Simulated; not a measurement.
# Ba2Zn2S2O2, r2SCAN: a self-consistent calculation at fixed positions

Program: an electronic-structure code (development build), plane waves with its own PAW datasets. The cell is strained, with displaced atoms. It was generated, and needn't be a real material.

## Input

Lengths are in Å, energies in eV and positions fractional. Keys for the starting density, mixing and convergence are left out.

```yaml
crystal:
  lattice:
    - [4.026885, -0.007588, 0.009384]
    - [2.025751, -6.40151, -0.033294]
    - [-0.01449, -0.036156, -6.155329]
  atoms:
    - { symbol: Ba, position: [0.377552, 0.21019, 0.720722] }
    - { symbol: Ba, position: [0.568328, 0.799605, 0.237152] }
    - { symbol: Zn, position: [0.153985, 0.781223, 0.746682] }
    - { symbol: Zn, position: [0.886873, 0.186985, 0.270417] }
    - { symbol: S, position: [0.700007, 0.605738, 0.741787] }
    - { symbol: S, position: [0.317107, 0.383457, 0.254911] }
    - { symbol: O, position: [0.992849, 0.001015, 0.009248] }
    - { symbol: O, position: [0.971412, 0.996488, 0.49335] }
kpoints:
  mp_grid: { grid: [5, 3, 3], shift: [0.5, 0.5, 0.5] }
magnetization:
  spin_polarized: false
scf:
  occupations: { method: methfessel_paxton, width: 0.078 }
  lower_state_search: "off"
hamiltonian:
  pseudopotentials: { kind: paw }
  xc: r2scan
basis:
  ecutwfc: 500
```

## Result

- Free energy: -21539.6220 eV per cell, -2692.4528 eV per atom (its zero depends on the PAW datasets)
- Energy extrapolated to zero smearing: -21539.6220 eV per cell
- Valence electrons: 68
- k-points at the start of the run: 23
- Spin: not polarised

Electrons near each atom are the smooth valence density's integral over a sphere (radii in Å: Ba 1.40, Zn 1.40, S 1.32, O 0.95). The spheres may overlap, only waves up to 11 Å⁻¹ are summed, and the values aren't ionic charges.

| Atom | Electrons |
|---|---|
| Ba 1 | 7.35 |
| Ba 2 | 7.37 |
| Zn 3 | 11.46 |
| Zn 4 | 11.89 |
| S 5 | 5.47 |
| S 6 | 5.41 |
| O 7 | 5.64 |
| O 8 | 5.72 |

Long-wave Fourier components of the smooth valence density, as the integral over the cell of the density times exp(-iG·r), in electrons:

| h k l | d, Å | Re | Im |
|---|---|---|---|
| 0 1 0 | 6.397 | 14.1 | 0.30 |
| 0 0 1 | 6.155 | -2.74 | -0.66 |
| 0 1 1 | 4.462 | -13.6 | -0.69 |
| 0 1 -1 | 4.410 | 12.9 | 5.14 |
| 1 1 0 | 3.845 | 17.3 | -0.26 |
| 1 0 0 | 3.837 | 11.9 | -1.68 |
| 1 0 -1 | 3.268 | -12.1 | 0.35 |
| 1 1 -1 | 3.263 | 5.80 | 0.04 |
| 1 1 1 | 3.260 | -6.97 | -1.87 |
| 1 0 1 | 3.244 | 10.9 | -1.66 |
| 0 2 0 | 3.199 | -10.1 | -2.24 |
| 0 0 2 | 3.078 | -19.8 | -0.28 |
| 1 2 0 | 2.934 | 13.7 | 1.33 |
| 1 -1 0 | 2.922 | 7.13 | 2.91 |

This state isn't known to be the ground state.
